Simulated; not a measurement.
# Nb2C2Te2, PBEsol with spin-orbit coupling: a self-consistent calculation at fixed positions

Program: an electronic-structure code (development build), plane waves with its own PAW datasets. The cell is a known structure type with other elements put in, at an estimated volume. It was generated, and needn't be a real material.

## Input

Lengths are in Å, energies in eV and positions fractional. Keys for the starting density, mixing and convergence are left out.

```yaml
crystal:
  lattice:
    - [0.0, 0.0, 4.730343]
    - [3.396898, 0.0, 0.0]
    - [1.698449, 6.049069, -2.365171]
  atoms:
    - { symbol: Nb, position: [0.6188, 0.8812, 0.2376] }
    - { symbol: Nb, position: [0.3812, 0.1188, 0.7624] }
    - { symbol: C, position: [0.221, 0.5, 0.0] }
    - { symbol: C, position: [0.779, 0.5, 0.0] }
    - { symbol: Te, position: [0.211, 0.789, 0.422] }
    - { symbol: Te, position: [0.789, 0.211, 0.578] }
kpoints:
  mp_grid: { grid: [4, 6, 3], shift: [0.5, 0.5, 0.0] }
magnetization:
  noncollinear: true
  spin_orbit: true
scf:
  occupations: { method: fermi_dirac }
hamiltonian:
  pseudopotentials: { kind: paw_fr }
  xc: pbesol
basis:
  ecutwfc: 420
```

## Result

- Free energy: -23289.2966 eV per cell, -3881.5494 eV per atom (its zero depends on the PAW datasets)
- Energy extrapolated to zero smearing: -23289.2878 eV per cell
- Valence electrons: 66
- k-points at the start of the run: 36
- Spin: spinor wavefunctions, with every site's spin moment under 0.01 μB

Electrons near each atom are the smooth valence density's integral over a sphere (radii in Å: Nb 1.40, C 1.06, Te 1.40). The spheres may overlap, only waves up to 11 Å⁻¹ are summed, and the values aren't ionic charges.

| Atom | Electrons |
|---|---|
| Nb 1 | 11.55 |
| Nb 2 | 11.55 |
| C 3 | 3.27 |
| C 4 | 3.27 |
| Te 5 | 14.55 |
| Te 6 | 14.55 |

Long-wave Fourier components of the smooth valence density, as its integral over the cell times exp(-iG·r), in electrons:

| h k l | d, Å | Re | Im |
|---|---|---|---|
| 0 0 1 | 6.049 | -15.5 | 0.00 |
| 1 0 -1 | 4.406 | -6.74 | 0.00 |
| 1 0 0 | 4.406 | -6.74 | 0.00 |
| 0 1 0 | 3.270 | 10.8 | 0.00 |
| 0 1 1 | 3.270 | 10.8 | 0.00 |
| 1 0 1 | 3.069 | -3.26 | 0.00 |
| 1 0 -2 | 3.069 | -3.26 | 0.00 |
| 0 0 2 | 3.025 | 1.62 | 0.00 |
| 1 1 0 | 2.759 | 4.43 | 0.00 |
| 1 -1 -1 | 2.759 | 4.43 | 0.00 |
| 0 1 2 | 2.598 | -21.7 | 0.00 |
| 0 1 -1 | 2.598 | -21.7 | 0.00 |
| 1 1 1 | 2.510 | -15.3 | 0.00 |
| 1 1 -1 | 2.510 | -15.3 | 0.00 |

This state isn't known to be the ground state.
